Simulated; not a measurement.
# As2Si2Cs2, r2SCAN: a self-consistent calculation at fixed positions

Program: an electronic-structure code (development build), plane waves with its own PAW datasets. The cell is a known structure type with other elements put in, then strained and with its atoms displaced. It was generated, and needn't be a real material.

## Input

Lengths are in Å, energies in eV and positions fractional. Keys for the starting density, mixing and convergence are left out.

```yaml
crystal:
  lattice:
    - [3.801006, -0.049667, -0.06994]
    - [-0.049667, 4.086948, -0.021607]
    - [-0.185428, -0.057286, 10.162362]
  atoms:
    - { symbol: As, position: [0.956415, 0.477088, 0.195035] }
    - { symbol: As, position: [0.474571, 0.959978, 0.781007] }
    - { symbol: Si, position: [0.022224, 0.96854, 0.006519] }
    - { symbol: Si, position: [0.490133, 0.517869, 0.997045] }
    - { symbol: Cs, position: [0.954385, 0.510944, 0.657309] }
    - { symbol: Cs, position: [0.465127, 0.135291, 0.371812] }
kpoints:
  mp_grid: { grid: [5, 5, 2], shift: [0.0, 0.0, 0.0] }
magnetization:
  spin_polarized: false
scf:
  occupations: { method: gaussian, width: 0.0149 }
  lower_state_search: "off"
hamiltonian:
  pseudopotentials: { kind: paw }
  xc: r2scan
basis:
  ecutwfc: 500
```

## Result

- Free energy: -22375.5903 eV per cell, -3729.2651 eV per atom (its zero depends on the PAW datasets)
- Energy extrapolated to zero smearing: -22375.5902 eV per cell
- Valence electrons: 56
- k-points at the start of the run: 26
- Spin: not polarised

Electrons near each atom are the smooth valence density's integral over a sphere (radii in Å: As 1.40, Si 1.40, Cs 1.40). The spheres may overlap, only waves up to 11 Å⁻¹ are summed, and the values aren't ionic charges.

| Atom | Electrons |
|---|---|
| As 1 | 14.06 |
| As 2 | 14.03 |
| Si 3 | 2.97 |
| Si 4 | 3.01 |
| Cs 5 | 6.81 |
| Cs 6 | 6.77 |

Long-wave Fourier components of the smooth valence density, as its integral over the cell times exp(-iG·r), in electrons:

| h k l | d, Å | Re | Im |
|---|---|---|---|
| 0 0 1 | 10.157 | 4.91 | 1.45 |
| 0 0 2 | 5.078 | -19.6 | -3.01 |
| 0 1 0 | 4.086 | -1.84 | -1.42 |
| 0 1 -1 | 3.806 | 5.64 | -13.3 |
| 1 0 0 | 3.798 | -0.40 | 1.22 |
| 0 1 1 | 3.775 | -8.25 | 18.6 |
| 1 0 -1 | 3.601 | -0.96 | 15.4 |
| 1 0 1 | 3.515 | 5.06 | -14.8 |
| 0 0 3 | 3.386 | -6.15 | -5.33 |
| 0 1 -2 | 3.202 | -0.91 | -16.5 |
| 0 1 2 | 3.165 | 0.54 | 14.5 |
| 1 0 -2 | 3.097 | -3.23 | 14.9 |
| 1 0 2 | 2.989 | 4.41 | -16.6 |
| 1 -1 0 | 2.818 | -21.3 | -3.61 |

This state isn't known to be the ground state.
